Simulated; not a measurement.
# BaHfSeLi2Ge2, a composed functional: a self-consistent calculation at fixed positions

Program: an electronic-structure code (development build), plane waves with its own PAW datasets. The cell is a crystal's, with a point defect. It was generated, and needn't be a real material.

## Input

Lengths are in Å, energies in eV and positions fractional. Keys for the starting density, mixing and convergence are left out.

```yaml
crystal:
  lattice:
    - [4.77576, 0.001937, -0.021706]
    - [-2.386202, 4.132965, 0.008129]
    - [-0.042171, -2.761901, 9.114757]
  atoms:
    - { symbol: Ba, position: [0.989662, 0.988178, 0.004459] }
    - { symbol: Hf, position: [0.865362, 0.74257, 0.594148] }
    - { symbol: Se, position: [0.124376, 0.289025, 0.41368] }
    - { symbol: Li, position: [0.437795, 0.87652, 0.281825] }
    - { symbol: Li, position: [0.551457, 0.121569, 0.707141] }
    - { symbol: Ge, position: [0.774008, 0.530697, 0.272833] }
    - { symbol: Ge, position: [0.240484, 0.505841, 0.733898] }
kpoints:
  mp_grid: { grid: [5, 5, 2], shift: [0.5, 0.5, 0.0] }
magnetization:
  spin_polarized: false
scf:
  occupations: { method: fermi_dirac, width: 0.0127 }
  lower_state_search: "off"
hamiltonian:
  pseudopotentials: { kind: paw }
  xc: { exchange: { slater: 0.9, pbe: 0.1 }, correlation: vwn5 }
total_charge: 2
basis:
  ecutwfc: 420
```

## Result

- Free energy: -35586.9332 eV per cell, -5083.8476 eV per atom (its zero depends on the PAW datasets)
- Energy extrapolated to zero smearing: -35586.9324 eV per cell
- Valence electrons: 84
- k-points at the start of the run: 26
- Spin: not polarised

Electrons near each atom are the smooth valence density's integral over a sphere (radii in Å: Ba 1.40, Hf 1.40, Se 1.40, Li 1.40, Ge 1.40). The spheres may overlap, only waves up to 11 Å⁻¹ are summed, and the values aren't ionic charges.

| Atom | Electrons |
|---|---|
| Ba 1 | 7.26 |
| Hf 2 | 23.56 |
| Se 3 | 14.70 |
| Li 4 | 2.46 |
| Li 5 | 2.65 |
| Ge 6 | 12.60 |
| Ge 7 | 12.73 |

Long-wave Fourier components of the smooth valence density, as its integral over the cell times exp(-iG·r), in electrons:

| h k l | d, Å | Re | Im |
|---|---|---|---|
| 0 0 1 | 9.113 | -29.4 | 5.67 |
| 0 0 2 | 4.556 | -6.69 | -7.56 |
| 1 -1 0 | 4.092 | 21.9 | -3.42 |
| 0 1 -1 | 4.088 | 23.9 | -6.81 |
| 1 0 0 | 4.085 | 26.2 | 6.34 |
| 1 0 -1 | 3.969 | -20.5 | -6.65 |
| 0 1 0 | 3.955 | -17.8 | 10.8 |
| 1 -1 1 | 3.949 | -18.3 | 5.93 |
| 1 -1 -1 | 3.549 | -4.53 | -0.24 |
| 0 1 -2 | 3.539 | -5.63 | 2.66 |
| 1 0 1 | 3.526 | -5.50 | -3.20 |
| 1 0 -2 | 3.312 | -2.01 | 5.90 |
| 0 1 1 | 3.295 | -2.90 | -4.97 |
| 1 -1 2 | 3.286 | -0.97 | -7.02 |

This state isn't known to be the ground state.
